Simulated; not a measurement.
# Sb2Na6, PBE: a self-consistent calculation at fixed positions

Program: an electronic-structure code (development build), plane waves with its own PAW datasets. The cell is a known structure type with other elements put in, then strained and with its atoms displaced. It was generated, and needn't be a real material.

## Input

Lengths are in Å, energies in eV and positions fractional. Keys for the starting density, mixing and convergence are left out.

```yaml
crystal:
  lattice:
    - [5.166258, -0.065278, -0.026745]
    - [-2.639662, 4.398447, -0.074924]
    - [-0.046725, -0.178119, 8.853423]
  atoms:
    - { symbol: Sb, position: [0.346918, 0.679522, 0.247244] }
    - { symbol: Sb, position: [0.654338, 0.335065, 0.743181] }
    - { symbol: Na, position: [0.027292, 0.989826, 0.256723] }
    - { symbol: Na, position: [0.999066, 0.006225, 0.759928] }
    - { symbol: Na, position: [0.301704, 0.645442, 0.58509] }
    - { symbol: Na, position: [0.602528, 0.283829, 0.081649] }
    - { symbol: Na, position: [0.297049, 0.618162, 0.932196] }
    - { symbol: Na, position: [0.708385, 0.335263, 0.416709] }
kpoints:
  mp_grid: { grid: [4, 4, 2], shift: [0.5, 0.0, 0.5] }
magnetization:
  spin_polarized: false
scf:
  occupations: { method: gaussian, width: 0.1609 }
  lower_state_search: "off"
hamiltonian:
  pseudopotentials: { kind: paw }
  xc: pbe
basis:
  ecutwfc: 420
```

## Result

- Free energy: -21890.2362 eV per cell, -2736.2795 eV per atom (its zero depends on the PAW datasets)
- Energy extrapolated to zero smearing: -21890.2362 eV per cell
- Valence electrons: 84
- k-points at the start of the run: 16
- Spin: not polarised

Electrons near each atom are the smooth valence density's integral over a sphere (radii in Å: Sb 1.40, Na 1.40). The spheres may overlap, only waves up to 11 Å⁻¹ are summed, and the values aren't ionic charges.

| Atom | Electrons |
|---|---|
| Sb 1 | 13.26 |
| Sb 2 | 13.23 |
| Na 3 | 8.39 |
| Na 4 | 8.39 |
| Na 5 | 8.33 |
| Na 6 | 8.34 |
| Na 7 | 8.36 |
| Na 8 | 8.35 |

Long-wave Fourier components of the smooth valence density, as its integral over the cell times exp(-iG·r), in electrons:

| h k l | d, Å | Re | Im |
|---|---|---|---|
| 0 0 1 | 8.848 | 0.28 | -0.59 |
| 1 -1 0 | 4.496 | -11.9 | -1.05 |
| 0 0 2 | 4.424 | -22.1 | -0.70 |
| 1 0 0 | 4.395 | -10.9 | -3.73 |
| 0 1 0 | 4.362 | -11.5 | -2.07 |
| 1 -1 1 | 4.026 | 8.48 | 1.91 |
| 1 -1 -1 | 3.990 | -3.12 | -1.50 |
| 1 0 -1 | 3.984 | 4.14 | -5.11 |
| 0 1 -1 | 3.977 | -7.32 | 2.04 |
| 1 0 1 | 3.890 | -10.1 | -1.24 |
| 0 1 1 | 3.851 | 9.25 | -3.45 |
| 0 1 -2 | 3.171 | -12.9 | -1.39 |
| 1 -1 2 | 3.171 | -13.5 | 4.03 |
| 1 0 -2 | 3.166 | -6.50 | -6.44 |

This state isn't known to be the ground state.
